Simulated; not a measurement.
# Er4Br8, a composed functional: a self-consistent calculation at fixed positions

Program: an electronic-structure code (development build), plane waves with its own PAW datasets. The cell is a known structure type with other elements put in, at an estimated volume. It was generated, and needn't be a real material.

## Input

Lengths are in Å, energies in eV and positions fractional. Keys for the starting density, mixing and convergence are left out.

```yaml
crystal:
  lattice:
    - [7.931369, 0.0, 0.0]
    - [0.0, 4.753588, 0.0]
    - [0.0, 0.0, 9.513502]
  atoms:
    - { symbol: Er, position: [0.2491, 0.25, 0.1179] }
    - { symbol: Er, position: [0.2509, 0.75, 0.6179] }
    - { symbol: Er, position: [0.7491, 0.25, 0.3821] }
    - { symbol: Er, position: [0.7509, 0.75, 0.8821] }
    - { symbol: Br, position: [0.1431, 0.25, 0.4299] }
    - { symbol: Br, position: [0.3569, 0.75, 0.9299] }
    - { symbol: Br, position: [0.6431, 0.25, 0.0701] }
    - { symbol: Br, position: [0.8569, 0.75, 0.5701] }
    - { symbol: Br, position: [0.0287, 0.25, 0.8293] }
    - { symbol: Br, position: [0.4713, 0.75, 0.3293] }
    - { symbol: Br, position: [0.5287, 0.25, 0.6707] }
    - { symbol: Br, position: [0.9713, 0.75, 0.1707] }
kpoints:
  mp_grid: { grid: [3, 4, 2], shift: [0.0, 0.0, 0.0] }
magnetization:
  spin_polarized: false
scf:
  occupations: { method: fermi_dirac, width: 0.0416 }
  lower_state_search: "off"
hamiltonian:
  pseudopotentials: { kind: paw }
  xc: { exchange: { pbe: 0.6, slater: 0.4 }, correlation: pbesol }
basis:
  ecutwfc: 420
```

## Result

- Free energy: -69838.6385 eV per cell, -5819.8865 eV per atom (its zero depends on the PAW datasets)
- Energy extrapolated to zero smearing: -69838.1750 eV per cell
- Valence electrons: 144
- k-points at the start of the run: 12
- Spin: not polarised

Electrons near each atom are the smooth valence density's integral over a sphere (radii in Å: Er 1.40, Br 1.40). The spheres may overlap, only waves up to 11 Å⁻¹ are summed, and the values aren't ionic charges.

| Atom | Electrons |
|---|---|
| Er 1 | 19.89 |
| Er 2 | 19.89 |
| Er 3 | 19.89 |
| Er 4 | 19.89 |
| Br 5 | 6.10 |
| Br 6 | 6.10 |
| Br 7 | 6.10 |
| Br 8 | 6.10 |
| Br 9 | 6.04 |
| Br 10 | 6.04 |
| Br 11 | 6.04 |
| Br 12 | 6.04 |

Long-wave Fourier components of the smooth valence density, as its integral over the cell times exp(-iG·r), in electrons:

| h k l | d, Å | Re | Im |
|---|---|---|---|
| 1 0 1 | 6.092 | -1.78 | 0.00 |
| 1 0 -1 | 6.092 | -1.78 | 0.00 |
| 0 0 2 | 4.757 | 8.39 | 0.00 |
| 0 1 1 | 4.252 | -38.5 | 0.00 |
| 0 1 -1 | 4.252 | 38.5 | 0.00 |
| 1 0 2 | 4.079 | -54.6 | 0.00 |
| 1 0 -2 | 4.079 | 54.6 | 0.00 |
| 2 0 0 | 3.966 | -55.3 | 0.00 |
| 1 1 1 | 3.748 | -38.6 | 0.00 |
| 1 1 -1 | 3.748 | -38.6 | 0.00 |
| 1 -1 1 | 3.748 | 38.6 | 0.00 |
| 1 -1 -1 | 3.748 | 38.6 | 0.00 |
| 2 0 1 | 3.660 | -2.24 | 0.00 |
| 2 0 -1 | 3.660 | 2.24 | 0.00 |

This state isn't known to be the ground state.
